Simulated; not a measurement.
# Lu4I4O4, PBE: a self-consistent calculation at fixed positions

Program: an electronic-structure code (development build), plane waves with its own PAW datasets. The cell is disordered. It was generated, and needn't be a real material.

## Input

Lengths are in Å, energies in eV and positions fractional. Keys for the starting density, mixing and convergence are left out.

```yaml
crystal:
  lattice:
    - [6.687857, -1.684461, -0.137016]
    - [-1.045974, 7.525595, 0.987231]
    - [-0.738169, 0.998997, 6.296902]
  atoms:
    - { symbol: Lu, position: [0.245274, 0.863471, 0.763264] }
    - { symbol: Lu, position: [0.390597, 0.709762, 0.328865] }
    - { symbol: Lu, position: [0.562013, 0.20851, 0.335764] }
    - { symbol: Lu, position: [0.926753, 0.860509, 0.216428] }
    - { symbol: I, position: [0.933615, 0.479945, 0.6064] }
    - { symbol: I, position: [0.348226, 0.440938, 0.909572] }
    - { symbol: I, position: [0.047115, 0.303877, 0.251484] }
    - { symbol: I, position: [0.729863, 0.801937, 0.734558] }
    - { symbol: O, position: [0.982787, 0.210594, 0.904287] }
    - { symbol: O, position: [0.900786, 0.559072, 0.963629] }
    - { symbol: O, position: [0.528714, 0.303831, 0.7202] }
    - { symbol: O, position: [0.157613, 0.201658, 0.695257] }
kpoints:
  mp_grid: { grid: [3, 3, 3], shift: [0.5, 0.0, 0.5] }
magnetization:
  spin_polarized: false
scf:
  occupations: { method: fermi_dirac }
  lower_state_search: "off"
hamiltonian:
  pseudopotentials: { kind: paw }
  xc: pbe
basis:
  ecutwfc: 420
```

## Result

- Free energy: -91240.1480 eV per cell, -7603.3457 eV per atom (its zero depends on the PAW datasets)
- Energy extrapolated to zero smearing: -91239.9850 eV per cell
- Valence electrons: 192
- k-points at the start of the run: 14
- Spin: not polarised

Electrons near each atom are the smooth valence density's integral over a sphere (radii in Å: Lu 1.40, I 1.40, O 0.95). The spheres may overlap, only waves up to 11 Å⁻¹ are summed, and the values aren't ionic charges.

| Atom | Electrons |
|---|---|
| Lu 1 | 22.59 |
| Lu 2 | 22.66 |
| Lu 3 | 22.57 |
| Lu 4 | 22.61 |
| I 5 | 15.02 |
| I 6 | 15.01 |
| I 7 | 15.02 |
| I 8 | 15.05 |
| O 9 | 5.42 |
| O 10 | 5.40 |
| O 11 | 5.35 |
| O 12 | 5.35 |

Long-wave Fourier components of the smooth valence density, as its integral over the cell times exp(-iG·r), in electrons:

| h k l | d, Å | Re | Im |
|---|---|---|---|
| 0 1 0 | 6.871 | -3.75 | 13.1 |
| 1 0 0 | 6.381 | 7.75 | -13.6 |
| 0 0 1 | 6.119 | -9.01 | -5.91 |
| 1 -1 0 | 5.774 | -4.19 | -0.03 |
| 0 1 1 | 5.283 | -10.3 | -4.90 |
| 1 -1 -1 | 4.923 | 11.7 | 4.92 |
| 1 0 -1 | 4.570 | 1.58 | -10.6 |
| 1 0 1 | 4.278 | 25.8 | -3.40 |
| 0 1 -1 | 4.084 | 6.83 | 7.72 |
| 1 1 0 | 4.033 | 7.20 | 7.02 |
| 1 -1 1 | 3.723 | 39.0 | 5.37 |
| 1 -2 -1 | 3.603 | -3.36 | 31.4 |
| 1 -2 0 | 3.585 | 14.9 | -26.1 |
| 1 1 1 | 3.547 | 26.3 | -6.51 |

This state isn't known to be the ground state.
